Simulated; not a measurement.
# B6Ni3Er2, a composed functional: a self-consistent calculation at fixed positions

Program: an electronic-structure code (development build), plane waves with its own PAW datasets. The cell is strained, with displaced atoms. It was generated, and needn't be a real material.

## Input

Lengths are in Å, energies in eV and positions fractional. Keys for the starting density, mixing and convergence are left out.

```yaml
crystal:
  lattice:
    - [3.925949, 4.400304, -0.000263]
    - [3.926033, -4.400379, -7.8e-05]
    - [0.000153, 7.4e-05, -3.529715]
  atoms:
    - { symbol: B, position: [0.315408, 0.333205, 0.48471] }
    - { symbol: B, position: [0.674999, 0.672077, 0.470168] }
    - { symbol: Ni, position: [0.993117, 0.978813, 0.458348] }
    - { symbol: B, position: [0.388613, 0.095227, 0.511774] }
    - { symbol: B, position: [0.621621, 0.915521, 0.49979] }
    - { symbol: B, position: [0.072148, 0.421286, 0.532203] }
    - { symbol: B, position: [0.921307, 0.631483, 0.523061] }
    - { symbol: Ni, position: [0.217338, 0.212937, 0.01845] }
    - { symbol: Ni, position: [0.805237, 0.765839, 0.986227] }
    - { symbol: Er, position: [0.28027, 0.73728, 0.961901] }
    - { symbol: Er, position: [0.74517, 0.290289, 0.981868] }
kpoints:
  mp_grid: { grid: [3, 3, 5], shift: [0.0, 0.0, 0.0] }
magnetization:
  spin_polarized: false
scf:
  occupations: { method: fermi_dirac }
  lower_state_search: "off"
hamiltonian:
  pseudopotentials: { kind: paw }
  xc:
    exchange: { pbe: { weight: 1.0, kappa: 0.469, mu: 0.209 } }
    correlation: pbesol
basis:
  ecutwfc: 420
```

## Result

- Free energy: -42580.7351 eV per cell, -3870.9759 eV per atom (its zero depends on the PAW datasets)
- Energy extrapolated to zero smearing: -42580.1529 eV per cell
- Valence electrons: 116
- k-points at the start of the run: 23
- Spin: not polarised

Electrons near each atom are the smooth valence density's integral over a sphere (radii in Å: B 1.15, Ni 1.38, Er 1.40). The spheres may overlap, only waves up to 11 Å⁻¹ are summed, and the values aren't ionic charges.

| Atom | Electrons |
|---|---|
| B 1 | 3.62 |
| B 2 | 3.71 |
| Ni 3 | 18.04 |
| B 4 | 3.25 |
| B 5 | 3.25 |
| B 6 | 3.30 |
| B 7 | 3.67 |
| Ni 8 | 18.28 |
| Ni 9 | 18.51 |
| Er 10 | 20.10 |
| Er 11 | 20.10 |

Long-wave Fourier components of the smooth valence density, as its integral over the cell times exp(-iG·r), in electrons:

| h k l | d, Å | Re | Im |
|---|---|---|---|
| 0 1 0 | 5.859 | 13.5 | 3.69 |
| 1 0 0 | 5.859 | 20.0 | 0.56 |
| 1 -1 0 | 4.400 | 13.7 | -6.07 |
| 1 1 0 | 3.926 | 10.8 | -2.04 |
| 0 0 1 | 3.530 | 35.9 | 1.69 |
| 1 0 1 | 3.024 | -8.63 | -4.18 |
| 0 1 1 | 3.023 | -16.1 | -6.25 |
| 0 1 -1 | 3.023 | -8.18 | 2.92 |
| 1 0 -1 | 3.023 | -7.52 | 3.02 |
| 0 2 0 | 2.929 | -38.6 | 4.54 |
| 2 0 0 | 2.929 | -36.7 | 8.84 |
| 1 -1 1 | 2.753 | -14.1 | -11.6 |
| 1 -1 -1 | 2.753 | -13.2 | 6.45 |
| 1 -2 0 | 2.748 | 24.7 | -2.33 |

This state isn't known to be the ground state.
